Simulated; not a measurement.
# F6EuTl2Rh, RPBE: a self-consistent calculation at fixed positions

Program: an electronic-structure code (development build), plane waves with its own PAW datasets. The cell is a known structure type with other elements put in, then strained and with its atoms displaced. It was generated, and needn't be a real material.

## Input

Lengths are in Å, energies in eV and positions fractional. Keys for the starting density, mixing and convergence are left out.

```yaml
crystal:
  lattice:
    - [0.135382, 4.364603, 4.503228]
    - [4.575028, 0.14906, 4.48955]
    - [4.54943, 4.325326, 0.174659]
  atoms:
    - { symbol: F, position: [0.760931, 0.228287, 0.249639] }
    - { symbol: F, position: [0.238159, 0.776134, 0.216414] }
    - { symbol: F, position: [0.229803, 0.762275, 0.770938] }
    - { symbol: F, position: [0.788843, 0.23243, 0.744045] }
    - { symbol: F, position: [0.25845, 0.221822, 0.769981] }
    - { symbol: F, position: [0.75387, 0.778338, 0.211384] }
    - { symbol: Eu, position: [0.489014, 0.512136, 0.514614] }
    - { symbol: Tl, position: [0.245589, 0.271655, 0.232426] }
    - { symbol: Tl, position: [0.748316, 0.749593, 0.739636] }
    - { symbol: Rh, position: [0.996134, 0.998569, 0.979834] }
kpoints:
  mp_grid: { grid: [4, 4, 4], shift: [0.5, 0.5, 0.0] }
magnetization:
  spin_polarized: false
scf:
  occupations: { method: fermi_dirac }
  lower_state_search: "off"
hamiltonian:
  pseudopotentials: { kind: paw }
  xc: rpbe
basis:
  ecutwfc: 420
```

## Result

- Free energy: -42965.3231 eV per cell, -4296.5323 eV per atom (its zero depends on the PAW datasets)
- Energy extrapolated to zero smearing: -42964.8508 eV per cell
- Valence electrons: 102
- k-points at the start of the run: 32
- Spin: not polarised

Electrons near each atom are the smooth valence density's integral over a sphere (radii in Å: F 0.96, Eu 1.40, Tl 1.40, Rh 1.40). The spheres may overlap, only waves up to 11 Å⁻¹ are summed, and the values aren't ionic charges.

| Atom | Electrons |
|---|---|
| F 1 | 6.67 |
| F 2 | 6.72 |
| F 3 | 6.74 |
| F 4 | 6.78 |
| F 5 | 6.70 |
| F 6 | 6.72 |
| Eu 7 | 14.83 |
| Tl 8 | 11.13 |
| Tl 9 | 11.12 |
| Rh 10 | 16.50 |

Long-wave Fourier components of the smooth valence density, as its integral over the cell times exp(-iG·r), in electrons:

| h k l | d, Å | Re | Im |
|---|---|---|---|
| 1 1 1 | 5.244 | 3.58 | 3.56 |
| 1 0 0 | 5.038 | 4.13 | -0.69 |
| 0 1 0 | 5.007 | 4.91 | 1.18 |
| 0 0 1 | 4.974 | 5.55 | 3.19 |
| 0 1 1 | 4.491 | 19.7 | 1.68 |
| 1 1 0 | 4.404 | 20.0 | 1.07 |
| 1 0 1 | 4.266 | 19.9 | -0.94 |
| 1 2 1 | 3.201 | 24.7 | -0.94 |
| 2 1 1 | 3.132 | 24.6 | 3.83 |
| 1 1 2 | 3.131 | 23.8 | 3.18 |
| 1 0 -1 | 3.090 | 23.8 | -2.76 |
| 1 -1 0 | 3.057 | 24.1 | 3.00 |
| 0 1 -1 | 3.001 | 24.0 | 0.06 |
| 1 2 2 | 2.747 | -2.52 | 5.37 |

This state isn't known to be the ground state.
